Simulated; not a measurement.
# Fe2O4, PBE +U: a self-consistent calculation at fixed positions

Program: an electronic-structure code (development build), plane waves with its own PAW datasets. The cell is a known structure type with other elements put in, at an estimated volume. It was generated, and needn't be a real material.

## Input

Lengths are in Å, energies in eV and positions fractional. Keys for the starting density, mixing and convergence are left out.

```yaml
crystal:
  lattice:
    - [4.45798799, 0.0, 0.0]
    - [0.0, 4.45798799, 0.0]
    - [0.0, 0.0, 2.93046588]
  atoms:
    - { symbol: Fe, position: [0.0, 0.0, 0.0], spin: 4.0 }
    - { symbol: Fe, position: [0.5, 0.5, 0.5], spin: -4.0 }
    - { symbol: O, position: [0.304, 0.304, 0.0] }
    - { symbol: O, position: [0.696, 0.696, 0.0] }
    - { symbol: O, position: [0.804, 0.196, 0.5] }
    - { symbol: O, position: [0.196, 0.804, 0.5] }
kpoints:
  mp_grid: { grid: [4, 4, 6], shift: [0.5, 0.5, 0.0] }
magnetization:
  spin_polarized: true
scf:
  occupations: { method: fermi_dirac, width: 0.0258 }
hamiltonian:
  pseudopotentials: { kind: paw }
  xc: pbe
  hubbard:
    projectors: all-electron-ortho-atomic
    sites: [{ species: Fe, l: d, u_eff: 2.36 }]
basis:
  ecutwfc: 420
```

## Result

- Free energy: -11224.3991 eV per cell, -1870.7332 eV per atom (its zero depends on the PAW datasets)
- Energy extrapolated to zero smearing: -11224.3991 eV per cell
- Valence electrons: 56
- k-points at the start of the run: 24
- Spin: collinear
- Total spin moment of the cell: about 0.0 μB

Electrons near each atom are the smooth valence density's integral over a sphere (radii in Å: Fe 1.40, O 0.95). The spheres may overlap, only waves up to 11 Å⁻¹ are summed, and the values aren't ionic charges. The spin moments are the program's own, from other spheres that don't overlap.

| Atom | Electrons | Spin moment, μB |
|---|---|---|
| Fe 1 | 16.66 | 1.75 |
| Fe 2 | 16.66 | -1.75 |
| O 3 | 5.64 | -0.01 |
| O 4 | 5.64 | -0.01 |
| O 5 | 5.64 | 0.01 |
| O 6 | 5.64 | 0.01 |

Long-wave Fourier components of the smooth valence density, as its integral over the cell times exp(-iG·r), in electrons:

| h k l | d, Å | Re | Im |
|---|---|---|---|
| 1 1 0 | 3.152 | 24.9 | 0.00 |
| 1 -1 0 | 3.152 | 24.9 | 0.00 |
| 0 1 1 | 2.449 | 14.7 | 0.00 |
| 0 1 -1 | 2.449 | 14.7 | 0.00 |
| 1 0 1 | 2.449 | 14.7 | 0.00 |
| 1 0 -1 | 2.449 | 14.7 | 0.00 |
| 0 2 0 | 2.229 | 7.83 | 0.00 |
| 2 0 0 | 2.229 | 7.83 | 0.00 |
| 1 1 1 | 2.146 | -11.6 | 0.00 |
| 1 1 -1 | 2.146 | -11.6 | 0.00 |
| 1 -1 1 | 2.146 | 11.6 | 0.00 |
| 1 -1 -1 | 2.146 | 11.6 | 0.00 |
| 1 2 0 | 1.994 | 7.20 | 0.00 |
| 1 -2 0 | 1.994 | -7.20 | 0.00 |

This state isn't known to be the ground state.
